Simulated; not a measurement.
# Co2As2, PBE +U: a self-consistent calculation at fixed positions

Program: an electronic-structure code (development build), plane waves with its own PAW datasets. The cell is a known structure type with other elements put in, at an estimated volume. It was generated, and needn't be a real material.

## Input

Lengths are in Å, energies in eV and positions fractional. Keys for the starting density, mixing and convergence are left out.

```yaml
crystal:
  lattice:
    - [3.71840247, 0.0, 0.0]
    - [-1.85920124, 3.22023139, 0.0]
    - [0.0, 0.0, 4.85329482]
  atoms:
    - { symbol: Co, position: [0.0, 0.0, 0.0], spin: 3, spin_axis: [-0.18793, -0.85009, -0.49197] }
    - { symbol: Co, position: [0.0, 0.0, 0.5], spin: 3, spin_axis: [-0.25987, 0.75763, -0.59871] }
    - { symbol: As, position: [0.3333, 0.6667, 0.25] }
    - { symbol: As, position: [0.6666, 0.3333, 0.75] }
kpoints:
  mp_grid: { grid: [6, 6, 4], shift: [0.0, 0.0, 0.5] }
magnetization:
  noncollinear: true
  spin_orbit: false
scf:
  occupations: { method: fermi_dirac, width: 0.1195 }
hamiltonian:
  pseudopotentials: { kind: paw }
  xc: pbe
  hubbard:
    projectors: all-electron-ortho-atomic
    sites: [{ species: Co, l: d, u_eff: 3.57 }]
basis:
  ecutwfc: 420
```

## Result

- Free energy: -19960.8389 eV per cell, -4990.2097 eV per atom (its zero depends on the PAW datasets)
- Energy extrapolated to zero smearing: -19960.7904 eV per cell
- Valence electrons: 64
- k-points at the start of the run: 144
- Spin: spinor wavefunctions
- Total spin moment of the cell: about (-0.9, -0.2, -2.2) μB

Electrons near each atom are the smooth valence density's integral over a sphere (radii in Å: Co 1.39, As 1.40). The spheres may overlap, only waves up to 11 Å⁻¹ are summed, and the values aren't ionic charges. The spin moments are the program's own, under a smooth weight round each atom that overlaps its neighbours', so an atom can show some of a neighbour's spin and they needn't add up to the total.

| Atom | Electrons | Spin moment (x, y, z), μB |
|---|---|---|
| Co 1 | 17.00 | -0.52, -0.11, -1.26 |
| Co 2 | 17.00 | -0.52, -0.11, -1.26 |
| As 3 | 14.24 | 0.04, 0.01, 0.10 |
| As 4 | 14.24 | 0.04, 0.01, 0.10 |

Eigenvalues of the Hubbard occupation matrices (spin and orbital together):

- Co 1 3d: 0.28 0.29 0.76 0.89 0.89 0.94 0.94 0.95 0.97 0.97
- Co 2 3d: 0.28 0.29 0.76 0.89 0.89 0.94 0.94 0.95 0.97 0.97

Long-wave Fourier components of the smooth valence density, as the integral over the cell of the density times exp(-iG·r), in electrons:

| h k l | d, Å | Re | Im |
|---|---|---|---|
| 0 1 0 | 3.220 | 15.6 | 0.00 |
| 1 -1 0 | 3.220 | 15.6 | 0.00 |
| 1 0 0 | 3.220 | 15.6 | 0.00 |
| 0 1 1 | 2.683 | 16.0 | 0.00 |
| 0 1 -1 | 2.683 | -16.0 | 0.00 |
| 1 -1 1 | 2.683 | 16.0 | 0.01 |
| 1 -1 -1 | 2.683 | -16.0 | -0.01 |
| 1 0 1 | 2.683 | -16.0 | -0.01 |
| 1 0 -1 | 2.683 | 16.0 | 0.01 |
| 0 0 2 | 2.427 | 5.10 | 0.00 |
| 0 1 2 | 1.938 | 25.6 | 0.00 |
| 0 1 -2 | 1.938 | 25.6 | 0.00 |
| 1 -1 2 | 1.938 | 25.6 | 0.00 |
| 1 -1 -2 | 1.938 | 25.6 | 0.00 |

This state isn't known to be the ground state.
